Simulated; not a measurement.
# PbWCa3, a composed functional: a self-consistent calculation at fixed positions

Program: an electronic-structure code (development build), plane waves with its own PAW datasets. The cell is a known structure type with other elements put in, at an estimated volume. It was generated, and needn't be a real material.

## Input

Lengths are in Å, energies in eV and positions fractional. Keys for the starting density, mixing and convergence are left out.

```yaml
crystal:
  lattice:
    - [5.013467, 0.0, 0.0]
    - [0.0, 5.013467, 0.0]
    - [0.0, 0.0, 5.013467]
  atoms:
    - { symbol: Pb, position: [0.5, 0.5, 0.5] }
    - { symbol: W, position: [0.0, 0.0, 0.0] }
    - { symbol: Ca, position: [0.0, 0.5, 0.5] }
    - { symbol: Ca, position: [0.5, 0.0, 0.5] }
    - { symbol: Ca, position: [0.5, 0.5, 0.0] }
kpoints:
  mp_grid: { grid: [2, 2, 2], shift: [0, 0, 0] }
magnetization:
  spin_polarized: false
scf:
  occupations: { method: methfessel_paxton, width: 0.1874 }
hamiltonian:
  pseudopotentials: { kind: paw }
  xc: { preset: r2scan0, exx: 0.364 }
basis:
  ecutwfc: 500
```

## Result

The hybrid ran on the mesh above. Its free energy and density were then corrected to a 4×4×4 mesh, by adding the change that an r2SCAN run showed between the two meshes.

- Free energy: -27760.2670 eV per cell, -5552.0534 eV per atom (its zero depends on the PAW datasets)
- Valence electrons: 58
- k-points at the start of the run: 4
- Spin: not polarised

Electrons near each atom are the smooth valence density's integral over a sphere (radii in Å: Pb 1.40, W 1.40, Ca 1.40). The spheres may overlap, only waves up to 11 Å⁻¹ are summed, and the values aren't ionic charges.

| Atom | Electrons |
|---|---|
| Pb 1 | 12.89 |
| W 2 | 11.93 |
| Ca 3 | 8.79 |
| Ca 4 | 8.79 |
| Ca 5 | 8.79 |

Long-wave Fourier components of the smooth valence density, as its integral over the cell times exp(-iG·r), in electrons:

| h k l | d, Å | Re | Im |
|---|---|---|---|
| 0 0 1 | 5.013 | -7.88 | 0.00 |
| 0 1 0 | 5.013 | -7.88 | 0.00 |
| 1 0 0 | 5.013 | -7.88 | 0.00 |
| 0 1 1 | 3.545 | 11.1 | 0.00 |
| 0 1 -1 | 3.545 | 11.1 | 0.00 |
| 1 0 1 | 3.545 | 11.1 | 0.00 |
| 1 0 -1 | 3.545 | 11.1 | 0.00 |
| 1 1 0 | 3.545 | 11.1 | 0.00 |
| 1 -1 0 | 3.545 | 11.1 | 0.00 |
| 1 1 1 | 2.894 | 15.9 | 0.00 |
| 1 1 -1 | 2.894 | 15.9 | 0.00 |
| 1 -1 1 | 2.894 | 15.9 | 0.00 |
| 1 -1 -1 | 2.894 | 15.9 | 0.00 |
| 0 0 2 | 2.507 | 25.9 | 0.00 |

This state isn't known to be the ground state.
